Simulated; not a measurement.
# TeRu, a composed functional: a self-consistent calculation at fixed positions

Program: an electronic-structure code (development build), plane waves with its own PAW datasets. The cell is a known structure type with other elements put in, at an estimated volume. It was generated, and needn't be a real material.

## Input

Lengths are in Å, energies in eV and positions fractional. Keys for the starting density, mixing and convergence are left out.

```yaml
crystal:
  lattice:
    - [0.0, 2.883374, 2.883374]
    - [2.883374, 0.0, 2.883374]
    - [2.883374, 2.883374, 0.0]
  atoms:
    - { symbol: Te, position: [0.0, 0.0, 0.0] }
    - { symbol: Ru, position: [0.5, 0.5, 0.5] }
kpoints:
  mp_grid: { grid: [3, 3, 3], shift: [0, 0, 0] }
magnetization:
  spin_polarized: false
scf:
  occupations: { method: fermi_dirac, width: 0.0553 }
hamiltonian:
  pseudopotentials: { kind: paw }
  xc:
    exchange: pbe
    correlation: pbe
    exx: { coeff: 0.159, omega: 0.256 }
basis:
  ecutwfc: 420
```

## Result

The hybrid ran on the mesh above. Its free energy and density were then corrected to a 5×5×5 mesh, by adding the change that a PBE run showed between the two meshes.

- Free energy: -12861.1246 eV per cell, -6430.5623 eV per atom (its zero depends on the PAW datasets)
- Valence electrons: 32
- k-points at the start of the run: 4
- Spin: not polarised

Electrons near each atom are the smooth valence density's integral over a sphere (radii in Å: Te 1.40, Ru 1.40). The spheres may overlap, only waves up to 11 Å⁻¹ are summed, and the values aren't ionic charges.

| Atom | Electrons |
|---|---|
| Te 1 | 14.04 |
| Ru 2 | 14.85 |

Long-wave Fourier components of the smooth valence density, as its integral over the cell times exp(-iG·r), in electrons:

| h k l | d, Å | Re | Im |
|---|---|---|---|
| 0 0 1 | 3.329 | -0.39 | 0.00 |
| 0 1 0 | 3.329 | -0.39 | 0.00 |
| 1 0 0 | 3.329 | -0.39 | 0.00 |
| 1 1 1 | 3.329 | -0.39 | 0.00 |
| 0 1 1 | 2.883 | 18.2 | 0.00 |
| 1 0 1 | 2.883 | 18.2 | 0.00 |
| 1 1 0 | 2.883 | 18.2 | 0.00 |
| 0 1 -1 | 2.039 | 12.2 | 0.00 |
| 1 0 -1 | 2.039 | 12.2 | 0.00 |
| 1 1 2 | 2.039 | 12.2 | 0.00 |
| 1 2 1 | 2.039 | 12.2 | 0.00 |
| 1 -1 0 | 2.039 | 12.2 | 0.00 |
| 2 1 1 | 2.039 | 12.2 | 0.00 |
| 0 1 2 | 1.739 | 0.45 | 0.00 |

This state isn't known to be the ground state.
